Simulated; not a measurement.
# ScGaNi2, PBE: a self-consistent calculation at fixed positions

Program: an electronic-structure code (development build), plane waves with its own PAW datasets. The cell is strained, with displaced atoms. It was generated, and needn't be a real material.

## Input

Lengths are in Å, energies in eV and positions fractional. Keys for the starting density, mixing and convergence are left out.

```yaml
crystal:
  lattice:
    - [0.050551, 2.895039, 2.748396]
    - [3.104345, -0.010097, 2.809044]
    - [3.184554, 3.035896, -0.090306]
  atoms:
    - { symbol: Sc, position: [0.455235, 0.532524, 0.487038] }
    - { symbol: Ga, position: [0.999471, 0.983228, 0.019007] }
    - { symbol: Ni, position: [0.209418, 0.208127, 0.28129] }
    - { symbol: Ni, position: [0.727124, 0.767032, 0.740111] }
kpoints:
  mp_grid: { grid: [5, 5, 5], shift: [0.5, 0.5, 0.0] }
magnetization:
  spin_polarized: false
scf:
  occupations: { method: fermi_dirac }
  lower_state_search: "off"
hamiltonian:
  pseudopotentials: { kind: paw }
  xc: pbe
basis:
  ecutwfc: 420
```

## Result

- Free energy: -17600.0242 eV per cell, -4400.0061 eV per atom (its zero depends on the PAW datasets)
- Energy extrapolated to zero smearing: -17599.9811 eV per cell
- Valence electrons: 60
- k-points at the start of the run: 63
- Spin: not polarised

Electrons near each atom are the smooth valence density's integral over a sphere (radii in Å: Sc 1.40, Ga 1.40, Ni 1.38). The spheres may overlap, only waves up to 11 Å⁻¹ are summed, and the values aren't ionic charges.

| Atom | Electrons |
|---|---|
| Sc 1 | 10.07 |
| Ga 2 | 12.45 |
| Ni 3 | 17.92 |
| Ni 4 | 17.90 |

Long-wave Fourier components of the smooth valence density, as the integral over the cell of the density times exp(-iG·r), in electrons:

| h k l | d, Å | Re | Im |
|---|---|---|---|
| 0 0 1 | 3.542 | -1.20 | -1.52 |
| 0 1 0 | 3.425 | 8.09 | 2.89 |
| 1 1 1 | 3.393 | -0.40 | -1.89 |
| 1 0 0 | 3.324 | 4.52 | -1.58 |
| 0 1 1 | 3.117 | -11.9 | -1.25 |
| 1 0 1 | 2.966 | -11.9 | -2.38 |
| 1 1 0 | 2.821 | -9.95 | -5.64 |
| 1 1 2 | 2.196 | 34.1 | 3.34 |
| 1 -1 0 | 2.104 | 32.4 | 3.88 |
| 1 0 -1 | 2.100 | 32.0 | 7.37 |
| 0 1 -1 | 2.099 | 31.6 | 3.38 |
| 1 2 1 | 2.083 | 31.2 | 6.36 |
| 2 1 1 | 1.993 | 29.4 | 9.86 |
| 0 1 2 | 1.890 | 4.22 | -0.79 |

This state isn't known to be the ground state. Spin polarisation was switched off, and a magnetic state may lie much lower.
